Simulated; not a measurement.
# Be7C4, r2SCAN: a self-consistent calculation at fixed positions

Program: an electronic-structure code (development build), plane waves with its own PAW datasets. The cell is a crystal's, with a point defect. It was generated, and needn't be a real material.

## Input

Lengths are in Å, energies in eV and positions fractional. Keys for the starting density, mixing and convergence are left out.

```yaml
crystal:
  lattice:
    - [-2.141202, -0.008994, 2.134987]
    - [2.135302, -4.288904, 2.147075]
    - [2.149965, 4.285579, 2.125762]
  atoms:
    - { symbol: Be, position: [0.974414, 0.145984, 0.407985] }
    - { symbol: Be, position: [0.995168, 0.640677, 0.904112] }
    - { symbol: Be, position: [0.51174, 0.157918, 0.895796] }
    - { symbol: Be, position: [0.512374, 0.602587, 0.376625] }
    - { symbol: Be, position: [0.994896, 0.395542, 0.132932] }
    - { symbol: Be, position: [0.497805, 0.374189, 0.632429] }
    - { symbol: Be, position: [0.518341, 0.891348, 0.140724] }
    - { symbol: C, position: [0.98123, 0.024767, 0.01591] }
    - { symbol: C, position: [0.007903, 0.505207, 0.51163] }
    - { symbol: C, position: [0.483998, 0.003804, 0.50559] }
    - { symbol: C, position: [0.47009, 0.491406, 0.99788] }
kpoints:
  mp_grid: { grid: [6, 4, 4], shift: [0.5, 0.5, 0.5] }
magnetization:
  spin_polarized: false
scf:
  occupations: { method: gaussian, width: 0.0371 }
  lower_state_search: "off"
hamiltonian:
  pseudopotentials: { kind: paw }
  xc: r2scan
basis:
  ecutwfc: 500
```

## Result

- Free energy: -1658.7145 eV per cell, -150.7922 eV per atom (its zero depends on the PAW datasets)
- Energy extrapolated to zero smearing: -1658.7137 eV per cell
- Valence electrons: 30
- k-points at the start of the run: 48
- Spin: not polarised

Electrons near each atom are the smooth valence density's integral over a sphere (radii in Å: Be 1.31, C 1.06). The spheres may overlap, only waves up to 11 Å⁻¹ are summed, and the values aren't ionic charges.

| Atom | Electrons |
|---|---|
| Be 1 | 3.30 |
| Be 2 | 3.05 |
| Be 3 | 3.36 |
| Be 4 | 3.07 |
| Be 5 | 3.51 |
| Be 6 | 3.43 |
| Be 7 | 3.14 |
| C 8 | 4.03 |
| C 9 | 4.11 |
| C 10 | 3.89 |
| C 11 | 4.33 |

Long-wave Fourier components of the smooth valence density, as its integral over the cell times exp(-iG·r), in electrons:

| h k l | d, Å | Re | Im |
|---|---|---|---|
| 0 1 0 | 4.947 | -1.28 | -1.90 |
| 0 0 1 | 4.941 | 0.83 | -0.97 |
| 0 1 -1 | 4.287 | -0.20 | 0.84 |
| 0 1 1 | 3.026 | 0.50 | -0.72 |
| 1 0 0 | 3.024 | -0.55 | -0.24 |
| 1 0 -1 | 2.586 | -0.03 | 0.58 |
| 0 2 -1 | 2.586 | -0.22 | 0.35 |
| 0 1 -2 | 2.583 | 0.08 | -0.43 |
| 1 1 0 | 2.581 | -0.17 | 0.46 |
| 1 -1 0 | 2.579 | -0.28 | 0.81 |
| 1 0 1 | 2.572 | 0.25 | -0.28 |
| 1 1 -1 | 2.478 | 7.58 | 1.06 |
| 0 2 0 | 2.473 | 7.54 | -0.77 |
| 0 0 2 | 2.471 | 7.95 | -0.49 |

This state isn't known to be the ground state.
